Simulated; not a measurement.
# O10La3Re2, PBEsol: a self-consistent calculation at fixed positions

Program: an electronic-structure code (development build), plane waves with its own PAW datasets. The cell is a slab in vacuum. It was generated, and needn't be a real material.

## Input

Lengths are in Å, energies in eV and positions fractional. Keys for the starting density, mixing and convergence are left out.

```yaml
crystal:
  lattice:
    - [5.393978, 0.0, 0.0]
    - [2.071717, 6.442294, 0.0]
    - [0.0, 0.0, 22.28727293]
  atoms:
    - { symbol: O, position: [0.663697, 0.608733, 0.47423655] }
    - { symbol: O, position: [0.325672, 0.477258, 0.39127327] }
    - { symbol: O, position: [0.836972, 0.86619, 0.52909186] }
    - { symbol: O, position: [0.050485, 0.473512, 0.57758604] }
    - { symbol: La, position: [0.676929, 0.728792, 0.60872673] }
    - { symbol: La, position: [0.19646, 0.605192, 0.49256285] }
    - { symbol: O, position: [0.869773, 0.82191, 0.41282084] }
    - { symbol: O, position: [0.531739, 0.41027, 0.57641609] }
    - { symbol: O, position: [0.088185, 0.293805, 0.45934868] }
    - { symbol: O, position: [0.318523, 0.923712, 0.51893234] }
    - { symbol: La, position: [0.949055, 0.176325, 0.5547871] }
    - { symbol: Re, position: [0.620743, 0.894209, 0.4655891] }
    - { symbol: Re, position: [0.346468, 0.207734, 0.39962216] }
    - { symbol: O, position: [0.615446, 0.185298, 0.4649727] }
    - { symbol: O, position: [0.358685, 0.918499, 0.39462311] }
kpoints:
  mp_grid: { grid: [4, 3, 1], shift: [0.5, 0.0, 0.0] }
magnetization:
  spin_polarized: false
scf:
  occupations: { method: fermi_dirac }
hamiltonian:
  pseudopotentials: { kind: paw }
  xc: pbesol
basis:
  ecutwfc: 420
efield:
  axis: 3
  dipole_correction: true
```

## Result

- Free energy: -45568.9866 eV per cell, -3037.9324 eV per atom (its zero depends on the PAW datasets)
- Energy extrapolated to zero smearing: -45568.8426 eV per cell
- Valence electrons: 123
- k-points at the start of the run: 6
- Spin: not polarised

Electrons near each atom are the smooth valence density's integral over a sphere (radii in Å: O 0.95, La 1.40, Re 1.40). The spheres may overlap, only waves up to 11 Å⁻¹ are summed, and the values aren't ionic charges.

| Atom | Electrons |
|---|---|
| O 1 | 5.65 |
| O 2 | 5.66 |
| O 3 | 5.91 |
| O 4 | 5.63 |
| La 5 | 8.24 |
| La 6 | 8.30 |
| O 7 | 5.71 |
| O 8 | 5.50 |
| O 9 | 5.65 |
| O 10 | 5.72 |
| La 11 | 8.32 |
| Re 12 | 15.25 |
| Re 13 | 14.34 |
| O 14 | 5.66 |
| O 15 | 5.61 |

Long-wave Fourier components of the smooth valence density, as the integral over the cell of the density times exp(-iG·r), in electrons:

| h k l | d, Å | Re | Im |
|---|---|---|---|
| 0 0 1 | 22.287 | -110 | -9.08 |
| 0 0 2 | 11.144 | 76.5 | 15.0 |
| 0 0 3 | 7.429 | -36.1 | -15.8 |
| 0 1 0 | 6.442 | 5.29 | 4.40 |
| 0 1 1 | 6.189 | -10.3 | -11.6 |
| 0 1 -1 | 6.189 | -0.69 | 2.55 |
| 0 1 2 | 5.577 | 12.5 | 16.8 |
| 0 1 -2 | 5.577 | -0.43 | -6.67 |
| 0 0 4 | 5.572 | 2.82 | 11.6 |
| 1 0 0 | 5.135 | -13.1 | -0.34 |
| 1 0 1 | 5.004 | -1.13 | 6.79 |
| 1 0 -1 | 5.004 | 22.3 | -9.12 |
| 0 1 3 | 4.867 | -10.6 | -18.9 |
| 0 1 -3 | 4.867 | -2.63 | 6.07 |

This state isn't known to be the ground state.
